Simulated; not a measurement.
# V2Cl6Cd2C2O6, PBE: a self-consistent calculation at fixed positions

Program: an electronic-structure code (development build), plane waves with its own PAW datasets. The cell is a stack of two films. It was generated, and needn't be a real material.

## Input

Lengths are in Å, energies in eV and positions fractional. Keys for the starting density, mixing and convergence are left out.

```yaml
crystal:
  lattice:
    - [5.432651, -0.166433, -0.021732]
    - [-2.87307, 5.245194, -0.001477]
    - [-0.044473, -0.026819, 11.247683]
  atoms:
    - { symbol: V, position: [0.490371, 0.007166, 0.286741] }
    - { symbol: V, position: [0.031065, 0.091367, 0.484767] }
    - { symbol: Cl, position: [0.045631, 0.766405, 0.33542] }
    - { symbol: Cl, position: [0.530002, 0.720626, 0.133058] }
    - { symbol: Cl, position: [0.596082, 0.889294, 0.526458] }
    - { symbol: Cl, position: [0.470168, 0.304335, 0.436935] }
    - { symbol: Cl, position: [0.382087, 0.127447, 0.048003] }
    - { symbol: Cl, position: [0.935266, 0.230845, 0.245646] }
    - { symbol: Cd, position: [0.388529, 0.359602, 0.848348] }
    - { symbol: Cd, position: [0.69925, 0.062044, 0.670527] }
    - { symbol: C, position: [0.021591, 0.690346, 0.747483] }
    - { symbol: C, position: [0.707758, 0.049191, 0.927449] }
    - { symbol: O, position: [0.28664, 0.958073, 0.748689] }
    - { symbol: O, position: [0.763865, 0.703359, 0.756207] }
    - { symbol: O, position: [0.010636, 0.432658, 0.754484] }
    - { symbol: O, position: [0.448772, 0.780929, 0.930738] }
    - { symbol: O, position: [0.98144, 0.042847, 0.921569] }
    - { symbol: O, position: [0.704463, 0.303476, 0.926621] }
kpoints:
  mp_grid: { grid: [4, 4, 2], shift: [0.0, 0.5, 0.5] }
magnetization:
  spin_polarized: false
scf:
  occupations: { method: fermi_dirac }
  lower_state_search: "off"
hamiltonian:
  pseudopotentials: { kind: paw }
  xc: pbe
basis:
  ecutwfc: 420
```

## Result

- Free energy: -32702.5954 eV per cell, -1816.8109 eV per atom (its zero depends on the PAW datasets)
- Energy extrapolated to zero smearing: -32702.2804 eV per cell
- Valence electrons: 152
- k-points at the start of the run: 16
- Spin: not polarised

Electrons near each atom are the smooth valence density's integral over a sphere (radii in Å: V 1.40, Cl 1.28, Cd 1.40, C 1.06, O 0.95). The spheres may overlap, only waves up to 11 Å⁻¹ are summed, and the values aren't ionic charges.

| Atom | Electrons |
|---|---|
| V 1 | 12.21 |
| V 2 | 12.37 |
| Cl 3 | 6.28 |
| Cl 4 | 6.11 |
| Cl 5 | 7.16 |
| Cl 6 | 6.36 |
| Cl 7 | 6.15 |
| Cl 8 | 6.25 |
| Cd 9 | 18.69 |
| Cd 10 | 19.49 |
| C 11 | 4.12 |
| C 12 | 4.05 |
| O 13 | 5.64 |
| O 14 | 5.67 |
| O 15 | 5.62 |
| O 16 | 5.56 |
| O 17 | 5.59 |
| O 18 | 5.61 |

Long-wave Fourier components of the smooth valence density, as its integral over the cell times exp(-iG·r), in electrons:

| h k l | d, Å | Re | Im |
|---|---|---|---|
| 0 0 1 | 11.247 | 1.29 | 29.4 |
| 0 0 2 | 5.624 | -16.9 | 23.1 |
| 0 1 0 | 5.155 | 36.2 | -20.9 |
| 1 -1 0 | 4.926 | -1.73 | 11.9 |
| 0 1 -1 | 4.695 | -26.8 | 3.32 |
| 1 0 0 | 4.685 | -21.1 | 8.57 |
| 0 1 1 | 4.677 | -9.63 | -7.05 |
| 1 -1 -1 | 4.521 | 9.58 | -13.0 |
| 1 -1 1 | 4.504 | -0.46 | 1.97 |
| 1 0 -1 | 4.339 | -6.14 | -7.18 |
| 1 0 1 | 4.310 | -23.0 | -10.6 |
| 0 1 -2 | 3.810 | -6.43 | 7.10 |
| 0 1 2 | 3.790 | 16.3 | -19.0 |
| 0 0 3 | 3.749 | -2.53 | 3.52 |

This state isn't known to be the ground state.
